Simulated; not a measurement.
# Sb4Pr2Pd2, BLYP: a self-consistent calculation at fixed positions

Program: an electronic-structure code (development build), plane waves with its own PAW datasets. The cell matches entry 1526712 of the Crystallography Open Database, at 1.025 times its volume per atom.

## Input

Lengths are in Å, energies in eV and positions fractional. Keys for the starting density, mixing and convergence are left out.

```yaml
crystal:
  lattice:
    - [4.5132216, 0.0, 0.0]
    - [0.0, 4.5132216, 0.0]
    - [0.0, 0.0, 9.90006753]
  atoms:
    - { symbol: Sb, position: [0.75, 0.25, 0.5] }
    - { symbol: Sb, position: [0.25, 0.75, 0.5] }
    - { symbol: Sb, position: [0.25, 0.25, 0.6564] }
    - { symbol: Sb, position: [0.75, 0.75, 0.3436] }
    - { symbol: Pr, position: [0.25, 0.25, 0.2622] }
    - { symbol: Pr, position: [0.75, 0.75, 0.7378] }
    - { symbol: Pd, position: [0.75, 0.25, 0.0] }
    - { symbol: Pd, position: [0.25, 0.75, 0.0] }
kpoints:
  mp_grid: { grid: [4, 4, 2], shift: [0.5, 0.5, 0.5] }
magnetization:
  spin_polarized: false
scf:
  occupations: { method: fermi_dirac, width: 0.1212 }
  lower_state_search: "off"
hamiltonian:
  pseudopotentials: { kind: paw }
  xc: blyp
basis:
  ecutwfc: 420
```

## Result

- Free energy: -53883.3384 eV per cell, -6735.4173 eV per atom (its zero depends on the PAW datasets)
- Energy extrapolated to zero smearing: -53882.7303 eV per cell
- Valence electrons: 122
- k-points at the start of the run: 3
- Spin: not polarised

Electrons near each atom are the smooth valence density's integral over a sphere (radii in Å: Sb 1.40, Pr 1.40, Pd 1.40). The spheres may overlap, only waves up to 11 Å⁻¹ are summed, and the values aren't ionic charges.

| Atom | Electrons |
|---|---|
| Sb 1 | 13.54 |
| Sb 2 | 13.54 |
| Sb 3 | 13.42 |
| Sb 4 | 13.42 |
| Pr 5 | 10.48 |
| Pr 6 | 10.48 |
| Pd 7 | 16.97 |
| Pd 8 | 16.97 |

Long-wave Fourier components of the smooth valence density, as its integral over the cell times exp(-iG·r), in electrons:

| h k l | d, Å | Re | Im |
|---|---|---|---|
| 0 0 1 | 9.900 | -11.2 | 0.00 |
| 0 0 2 | 4.950 | 27.3 | 0.00 |
| 0 1 1 | 4.107 | 2.46 | 0.00 |
| 0 1 -1 | 4.107 | -2.46 | 0.00 |
| 1 0 1 | 4.107 | 2.46 | 0.00 |
| 1 0 -1 | 4.107 | -2.46 | 0.00 |
| 0 1 2 | 3.335 | -15.6 | 0.00 |
| 0 1 -2 | 3.335 | 15.6 | 0.00 |
| 1 0 2 | 3.335 | -15.6 | 0.00 |
| 1 0 -2 | 3.335 | 15.6 | 0.00 |
| 0 0 3 | 3.300 | 27.9 | 0.00 |
| 1 1 0 | 3.191 | 12.2 | 0.00 |
| 1 -1 0 | 3.191 | -12.2 | 0.00 |
| 1 1 1 | 3.037 | 16.4 | 0.00 |

This state isn't known to be the ground state.
